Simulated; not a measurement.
# Tl2Cl2, PBEsol with spin-orbit coupling: a self-consistent calculation at fixed positions

Program: an electronic-structure code (development build), plane waves with its own PAW datasets. The cell is a known structure type with other elements put in, at an estimated volume, with no exact symmetry. It was generated, and needn't be a real material.

## Input

Lengths are in Å, energies in eV and positions fractional. Keys for the starting density, mixing and convergence are left out.

```yaml
crystal:
  lattice:
    - [7.60303036, 0.01600371, 0.01187657]
    - [0.00800236, 3.760965, 0.03077425]
    - [0.00593829, 0.03077425, 3.77951732]
  atoms:
    - { symbol: Tl, position: [0.999604, 0.96823, 0.980959] }
    - { symbol: Tl, position: [0.488662, 0.950889, 0.957532] }
    - { symbol: Cl, position: [0.232133, 0.463999, 0.538034] }
    - { symbol: Cl, position: [0.784297, 0.517559, 0.50368] }
kpoints:
  mp_grid: { grid: [3, 5, 5], shift: [0.0, 0.0, 0.5] }
magnetization:
  noncollinear: true
  spin_orbit: true
scf:
  occupations: { method: fermi_dirac }
hamiltonian:
  pseudopotentials: { kind: paw_fr }
  xc: pbesol
basis:
  ecutwfc: 420
```

## Result

- Free energy: -24786.1619 eV per cell, -6196.5405 eV per atom (its zero depends on the PAW datasets)
- Energy extrapolated to zero smearing: -24786.1618 eV per cell
- Valence electrons: 40
- k-points at the start of the run: 38
- Spin: spinor wavefunctions, with every site's spin moment under 0.01 μB

Electrons near each atom are the smooth valence density's integral over a sphere (radii in Å: Tl 1.40, Cl 1.28). The spheres may overlap, only waves up to 11 Å⁻¹ are summed, and the values aren't ionic charges.

| Atom | Electrons |
|---|---|
| Tl 1 | 11.17 |
| Tl 2 | 11.11 |
| Cl 3 | 6.14 |
| Cl 4 | 6.14 |

Long-wave Fourier components of the smooth valence density, as its integral over the cell times exp(-iG·r), in electrons:

| h k l | d, Å | Re | Im |
|---|---|---|---|
| 1 0 0 | 7.603 | 2.15 | -0.89 |
| 2 0 0 | 3.801 | 8.21 | 2.14 |
| 0 0 1 | 3.779 | 7.53 | 4.41 |
| 0 1 0 | 3.761 | 7.31 | 3.70 |
| 1 0 1 | 3.388 | -0.03 | -1.55 |
| 1 0 -1 | 3.380 | -2.06 | 0.41 |
| 1 1 0 | 3.376 | -2.24 | -1.34 |
| 1 -1 0 | 3.365 | 0.15 | 0.29 |
| 0 1 1 | 2.688 | 16.7 | 4.76 |
| 2 0 1 | 2.684 | 17.2 | 1.80 |
| 2 1 0 | 2.679 | 16.5 | 3.61 |
| 2 0 -1 | 2.676 | 17.3 | -1.29 |
| 2 -1 0 | 2.668 | 17.5 | -3.09 |
| 0 1 -1 | 2.644 | 17.3 | 1.77 |

This state isn't known to be the ground state.
